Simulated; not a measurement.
# I4C2H4, a composed functional: a self-consistent calculation at fixed positions

Program: an electronic-structure code (development build), plane waves with its own PAW datasets. The cell is a known structure type with other elements put in, at an estimated volume, with no exact symmetry. It was generated, and needn't be a real material.

## Input

Lengths are in Å, energies in eV and positions fractional. Keys for the starting density, mixing and convergence are left out.

```yaml
crystal:
  lattice:
    - [-0.01450597, -6.41932333, 2.32930305]
    - [3.61023047, 0.01175161, 2.33908029]
    - [-3.61289318, 0.00402346, 7.02135797]
  atoms:
    - { symbol: I, position: [0.727057, 0.709064, 0.689985] }
    - { symbol: I, position: [0.727504, 0.199488, 0.197538] }
    - { symbol: I, position: [0.274373, 0.051442, 0.056727] }
    - { symbol: I, position: [0.271702, 0.548191, 0.55841] }
    - { symbol: C, position: [0.994617, 0.489555, 0.505666] }
    - { symbol: C, position: [0.004873, 0.001886, 0.996687] }
    - { symbol: H, position: [0.002606, 0.607266, 0.370541] }
    - { symbol: H, position: [0.007774, 0.099703, 0.883391] }
    - { symbol: H, position: [0.000948, 0.25747, 0.495733] }
    - { symbol: H, position: [0.998447, 0.772995, 0.984938] }
kpoints:
  mp_grid: { grid: [3, 4, 3], shift: [0.0, 0.0, 0.0] }
magnetization:
  spin_polarized: false
scf:
  occupations: { method: fermi_dirac }
  lower_state_search: "off"
hamiltonian:
  pseudopotentials: { kind: paw }
  xc: { exchange: { b88: 0.73, rpbe: 0.27 }, correlation: lda }
basis:
  ecutwfc: 420
```

## Result

- Free energy: -30947.2028 eV per cell, -3094.7203 eV per atom (its zero depends on the PAW datasets)
- Energy extrapolated to zero smearing: -30947.2028 eV per cell
- Valence electrons: 80
- k-points at the start of the run: 19
- Spin: not polarised

Electrons near each atom are the smooth valence density's integral over a sphere (radii in Å: I 1.40, C 1.06, H 0.66). The spheres may overlap, only waves up to 11 Å⁻¹ are summed, and the values aren't ionic charges.

| Atom | Electrons |
|---|---|
| I 1 | 15.19 |
| I 2 | 15.14 |
| I 3 | 15.19 |
| I 4 | 15.18 |
| C 5 | 4.31 |
| C 6 | 4.48 |
| H 7 | 0.85 |
| H 8 | 1.10 |
| H 9 | 1.01 |
| H 10 | 1.00 |

Long-wave Fourier components of the smooth valence density, as its integral over the cell times exp(-iG·r), in electrons:

| h k l | d, Å | Re | Im |
|---|---|---|---|
| 0 0 1 | 7.515 | -0.57 | 0.10 |
| 1 0 0 | 6.423 | 1.98 | -0.04 |
| 1 0 1 | 5.788 | 0.34 | -0.62 |
| 1 0 -1 | 4.301 | -0.44 | -1.02 |
| 0 1 0 | 4.226 | 0.76 | -0.24 |
| 1 1 0 | 3.821 | -0.58 | 0.42 |
| 0 1 1 | 3.760 | 6.58 | -27.4 |
| 0 0 2 | 3.757 | 6.84 | -29.7 |
| 1 0 2 | 3.756 | 6.80 | -29.5 |
| 1 1 1 | 3.750 | 6.50 | -31.4 |
| 0 1 -1 | 3.611 | 52.0 | -0.21 |
| 2 0 1 | 3.325 | 0.72 | 0.35 |
| 1 -1 0 | 3.298 | 0.29 | 0.71 |
| 2 0 0 | 3.212 | -33.8 | 0.04 |

This state isn't known to be the ground state.
